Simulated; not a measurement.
# Ni2B2, r2SCAN: a self-consistent calculation at fixed positions

Program: an electronic-structure code (development build), plane waves with its own PAW datasets. The cell matches entry 9008947 of the Crystallography Open Database, at 1.006 times its volume per atom.

## Input

Lengths are in Å, energies in eV and positions fractional. Keys for the starting density, mixing and convergence are left out.

```yaml
crystal:
  lattice:
    - [2.930332, 0.0, 0.0]
    - [1.465166, -3.704741, 0.0]
    - [0.0, 0.0, -2.971407]
  atoms:
    - { symbol: Ni, position: [0.146, 0.708, 0.75] }
    - { symbol: Ni, position: [0.854, 0.292, 0.25] }
    - { symbol: B, position: [0.44, 0.12, 0.75] }
    - { symbol: B, position: [0.56, 0.88, 0.25] }
kpoints:
  mp_grid: { grid: [7, 5, 6], shift: [0.5, 0.5, 0.0] }
magnetization:
  spin_polarized: false
scf:
  occupations: { method: methfessel_paxton, width: 0.0148 }
  lower_state_search: "off"
hamiltonian:
  pseudopotentials: { kind: paw }
  xc: r2scan
basis:
  ecutwfc: 500
```

## Result

- Free energy: -12004.5910 eV per cell, -3001.1478 eV per atom (its zero depends on the PAW datasets)
- Energy extrapolated to zero smearing: -12004.5910 eV per cell
- Valence electrons: 42
- k-points at the start of the run: 72
- Spin: not polarised

Electrons near each atom are the smooth valence density's integral over a sphere (radii in Å: Ni 1.38, B 1.15). The spheres may overlap, only waves up to 11 Å⁻¹ are summed, and the values aren't ionic charges.

| Atom | Electrons |
|---|---|
| Ni 1 | 18.39 |
| Ni 2 | 18.39 |
| B 3 | 3.39 |
| B 4 | 3.39 |

Long-wave Fourier components of the smooth valence density, as its integral over the cell times exp(-iG·r), in electrons:

| h k l | d, Å | Re | Im |
|---|---|---|---|
| 0 1 0 | 3.705 | -5.13 | 0.00 |
| 1 0 0 | 2.725 | 13.6 | 0.00 |
| 1 1 0 | 2.725 | 13.6 | 0.00 |
| 0 1 1 | 2.318 | -21.6 | 0.00 |
| 0 1 -1 | 2.318 | 21.6 | 0.00 |
| 1 0 1 | 2.008 | 17.0 | 0.00 |
| 1 0 -1 | 2.008 | -17.0 | 0.00 |
| 1 1 1 | 2.008 | -17.0 | 0.00 |
| 1 1 -1 | 2.008 | 17.0 | 0.00 |
| 1 2 0 | 1.889 | -18.8 | 0.00 |
| 1 -1 0 | 1.889 | -18.8 | 0.00 |
| 0 2 0 | 1.852 | -16.8 | 0.00 |
| 1 2 1 | 1.594 | -6.56 | 0.00 |
| 1 2 -1 | 1.594 | 6.56 | 0.00 |

This state isn't known to be the ground state.
